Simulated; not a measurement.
# Si8Li4Ca4, r2SCAN: a self-consistent calculation at fixed positions

Program: an electronic-structure code (development build), plane waves with its own PAW datasets. The cell is strained, with displaced atoms. It was generated, and needn't be a real material.

## Input

Lengths are in Å, energies in eV and positions fractional. Keys for the starting density, mixing and convergence are left out.

```yaml
crystal:
  lattice:
    - [7.861899, 0.002688, -0.146711]
    - [0.00128, 3.825832, -0.043526]
    - [-0.196533, -0.122445, 10.643342]
  atoms:
    - { symbol: Si, position: [0.217186, 0.305259, 0.440302] }
    - { symbol: Si, position: [0.292783, 0.764571, 0.915845] }
    - { symbol: Si, position: [0.760173, 0.25474, 0.080795] }
    - { symbol: Si, position: [0.772975, 0.795012, 0.572729] }
    - { symbol: Li, position: [0.021953, 0.172687, 0.605253] }
    - { symbol: Li, position: [0.487772, 0.748803, 0.112055] }
    - { symbol: Li, position: [0.506957, 0.236421, 0.886414] }
    - { symbol: Li, position: [0.011205, 0.73516, 0.407791] }
    - { symbol: Si, position: [0.691751, 0.241135, 0.677673] }
    - { symbol: Si, position: [0.831651, 0.811311, 0.170325] }
    - { symbol: Si, position: [0.153223, 0.294968, 0.820916] }
    - { symbol: Si, position: [0.325269, 0.782807, 0.327448] }
    - { symbol: Ca, position: [0.122062, 0.303247, 0.158514] }
    - { symbol: Ca, position: [0.369977, 0.783576, 0.62377] }
    - { symbol: Ca, position: [0.584362, 0.204242, 0.364304] }
    - { symbol: Ca, position: [0.889274, 0.779794, 0.851814] }
kpoints:
  mp_grid: { grid: [3, 5, 2], shift: [0.0, 0.0, 0.5] }
magnetization:
  spin_polarized: false
scf:
  occupations: { method: gaussian, width: 0.1397 }
  lower_state_search: "off"
hamiltonian:
  pseudopotentials: { kind: paw }
  xc: r2scan
basis:
  ecutwfc: 500
```

## Result

- Free energy: -13224.1429 eV per cell, -826.5089 eV per atom (its zero depends on the PAW datasets)
- Energy extrapolated to zero smearing: -13224.1247 eV per cell
- Valence electrons: 84
- k-points at the start of the run: 15
- Spin: not polarised

Electrons near each atom are the smooth valence density's integral over a sphere (radii in Å: Si 1.40, Li 1.40, Ca 1.40). The spheres may overlap, only waves up to 11 Å⁻¹ are summed, and the values aren't ionic charges.

| Atom | Electrons |
|---|---|
| Si 1 | 3.48 |
| Si 2 | 3.35 |
| Si 3 | 3.62 |
| Si 4 | 3.51 |
| Li 5 | 2.98 |
| Li 6 | 2.74 |
| Li 7 | 2.77 |
| Li 8 | 2.93 |
| Si 9 | 3.50 |
| Si 10 | 3.63 |
| Si 11 | 3.40 |
| Si 12 | 3.48 |
| Ca 13 | 8.47 |
| Ca 14 | 8.46 |
| Ca 15 | 8.51 |
| Ca 16 | 8.49 |

Long-wave Fourier components of the smooth valence density, as the integral over the cell of the density times exp(-iG·r), in electrons:

| h k l | d, Å | Re | Im |
|---|---|---|---|
| 0 0 1 | 10.636 | -2.80 | -0.11 |
| 1 0 0 | 7.858 | 0.81 | -2.67 |
| 1 0 -1 | 6.435 | 10.8 | 0.79 |
| 1 0 1 | 6.211 | 7.37 | 3.99 |
| 0 0 2 | 5.318 | -4.07 | -0.05 |
| 1 0 -2 | 4.482 | 2.31 | 1.37 |
| 1 0 2 | 4.330 | -7.12 | -1.73 |
| 2 0 0 | 3.929 | 1.51 | 1.19 |
| 0 1 0 | 3.825 | 4.04 | 0.56 |
| 2 0 -1 | 3.731 | 14.2 | 3.15 |
| 2 0 1 | 3.642 | -15.3 | -0.74 |
| 0 1 -1 | 3.626 | 8.18 | -2.56 |
| 0 1 1 | 3.574 | -14.0 | 2.20 |
| 0 0 3 | 3.545 | -4.58 | 1.82 |

This state isn't known to be the ground state.
